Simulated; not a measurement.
# Li2AgAl, PBE: a self-consistent calculation at fixed positions

Program: an electronic-structure code (development build), plane waves with its own PAW datasets. The cell matches entry 1509206 of the Crystallography Open Database, at 1.044 times its volume per atom.

## Input

Lengths are in Å, energies in eV and positions fractional. Keys for the starting density, mixing and convergence are left out.

```yaml
crystal:
  lattice:
    - [0.0, 3.220856, 3.220856]
    - [3.220856, 0.0, 3.220856]
    - [3.220856, 3.220856, 0.0]
  atoms:
    - { symbol: Li, position: [0.5, 0.5, 0.5] }
    - { symbol: Ag, position: [0.75, 0.75, 0.75] }
    - { symbol: Al, position: [0.0, 0.0, 0.0] }
    - { symbol: Li, position: [0.25, 0.25, 0.25] }
kpoints:
  mp_grid: { grid: [5, 5, 5], shift: [0.0, 0.0, 0.0] }
magnetization:
  spin_polarized: false
scf:
  occupations: { method: fermi_dirac, width: 0.0112 }
  lower_state_search: "off"
hamiltonian:
  pseudopotentials: { kind: paw }
  xc: pbe
basis:
  ecutwfc: 420
```

## Result

- Free energy: -8538.3746 eV per cell, -2134.5937 eV per atom (its zero depends on the PAW datasets)
- Energy extrapolated to zero smearing: -8538.3723 eV per cell
- Valence electrons: 28
- k-points at the start of the run: 10
- Spin: not polarised

Electrons near each atom are the smooth valence density's integral over a sphere (radii in Å: Li 1.40, Ag 1.40, Al 1.40). The spheres may overlap, only waves up to 11 Å⁻¹ are summed, and the values aren't ionic charges.

| Atom | Electrons |
|---|---|
| Li 1 | 2.71 |
| Ag 2 | 18.10 |
| Al 3 | 1.92 |
| Li 4 | 2.71 |

Long-wave Fourier components of the smooth valence density, as the integral over the cell of the density times exp(-iG·r), in electrons:

| h k l | d, Å | Re | Im |
|---|---|---|---|
| 0 0 1 | 3.719 | -1.11 | 12.3 |
| 0 1 0 | 3.719 | -1.11 | 12.3 |
| 1 0 0 | 3.719 | -1.11 | 12.3 |
| 1 1 1 | 3.719 | -1.11 | -12.3 |
| 0 1 1 | 3.221 | -12.6 | 0.00 |
| 1 0 1 | 3.221 | -12.6 | 0.00 |
| 1 1 0 | 3.221 | -12.6 | 0.00 |
| 0 1 -1 | 2.277 | 12.9 | 0.00 |
| 1 0 -1 | 2.277 | 12.9 | 0.00 |
| 1 1 2 | 2.277 | 12.9 | 0.00 |
| 1 2 1 | 2.277 | 12.9 | 0.00 |
| 1 -1 0 | 2.277 | 12.9 | 0.00 |
| 2 1 1 | 2.277 | 12.9 | 0.00 |
| 1 1 -1 | 1.942 | -1.60 | 6.49 |

This state isn't known to be the ground state.
